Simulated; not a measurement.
# O6Sr2GdRe, PBE: a self-consistent calculation at fixed positions

Program: an electronic-structure code (development build), plane waves with its own PAW datasets. The cell is strained, with displaced atoms. It was generated, and needn't be a real material.

## Input

Lengths are in Å, energies in eV and positions fractional. Keys for the starting density, mixing and convergence are left out.

```yaml
crystal:
  lattice:
    - [-0.030866, 4.191281, 4.238047]
    - [4.162454, -0.023839, 4.23102]
    - [4.138435, 4.160235, 0.00018]
  atoms:
    - { symbol: O, position: [0.748591, 0.24737, 0.252306] }
    - { symbol: O, position: [0.256243, 0.743716, 0.249905] }
    - { symbol: O, position: [0.245463, 0.757127, 0.742772] }
    - { symbol: O, position: [0.746427, 0.248889, 0.754968] }
    - { symbol: O, position: [0.262979, 0.235703, 0.75225] }
    - { symbol: O, position: [0.754909, 0.748741, 0.251165] }
    - { symbol: Sr, position: [0.24854, 0.239714, 0.258888] }
    - { symbol: Sr, position: [0.733823, 0.752379, 0.764438] }
    - { symbol: Gd, position: [0.489295, 0.495242, 0.509432] }
    - { symbol: Re, position: [0.997491, 0.997766, 0.001401] }
kpoints:
  mp_grid: { grid: [4, 4, 4], shift: [0.5, 0.5, 0.0] }
magnetization:
  spin_polarized: false
scf:
  occupations: { method: cold, width: 0.116 }
  lower_state_search: "off"
hamiltonian:
  pseudopotentials: { kind: paw }
  xc: pbe
basis:
  ecutwfc: 420
```

## Result

- Free energy: -30694.7020 eV per cell, -3069.4702 eV per atom (its zero depends on the PAW datasets)
- Energy extrapolated to zero smearing: -30694.6838 eV per cell
- Valence electrons: 89
- k-points at the start of the run: 32
- Spin: not polarised

Electrons near each atom are the smooth valence density's integral over a sphere (radii in Å: O 0.95, Sr 1.40, Gd 1.40, Re 1.40). The spheres may overlap, only waves up to 11 Å⁻¹ are summed, and the values aren't ionic charges.

| Atom | Electrons |
|---|---|
| O 1 | 5.66 |
| O 2 | 5.66 |
| O 3 | 5.68 |
| O 4 | 5.66 |
| O 5 | 5.67 |
| O 6 | 5.63 |
| Sr 7 | 7.94 |
| Sr 8 | 7.94 |
| Gd 9 | 16.63 |
| Re 10 | 13.61 |

Long-wave Fourier components of the smooth valence density, as its integral over the cell times exp(-iG·r), in electrons:

| h k l | d, Å | Re | Im |
|---|---|---|---|
| 1 0 0 | 4.872 | -3.88 | -0.78 |
| 0 1 0 | 4.861 | -1.57 | -0.23 |
| 1 1 1 | 4.823 | -2.84 | -0.30 |
| 0 0 1 | 4.823 | -2.60 | 0.70 |
| 1 1 0 | 4.234 | 21.7 | 0.85 |
| 1 0 1 | 4.187 | 21.7 | 0.31 |
| 0 1 1 | 4.166 | 21.7 | 0.76 |
| 2 1 1 | 2.980 | 18.5 | 3.08 |
| 0 1 -1 | 2.975 | 18.5 | 0.86 |
| 1 -1 0 | 2.973 | 18.5 | -0.27 |
| 1 0 -1 | 2.972 | 18.4 | 3.15 |
| 1 2 1 | 2.967 | 18.5 | 1.15 |
| 1 1 2 | 2.934 | 18.3 | -1.16 |
| 2 1 0 | 2.552 | -2.19 | -1.13 |

This state isn't known to be the ground state.
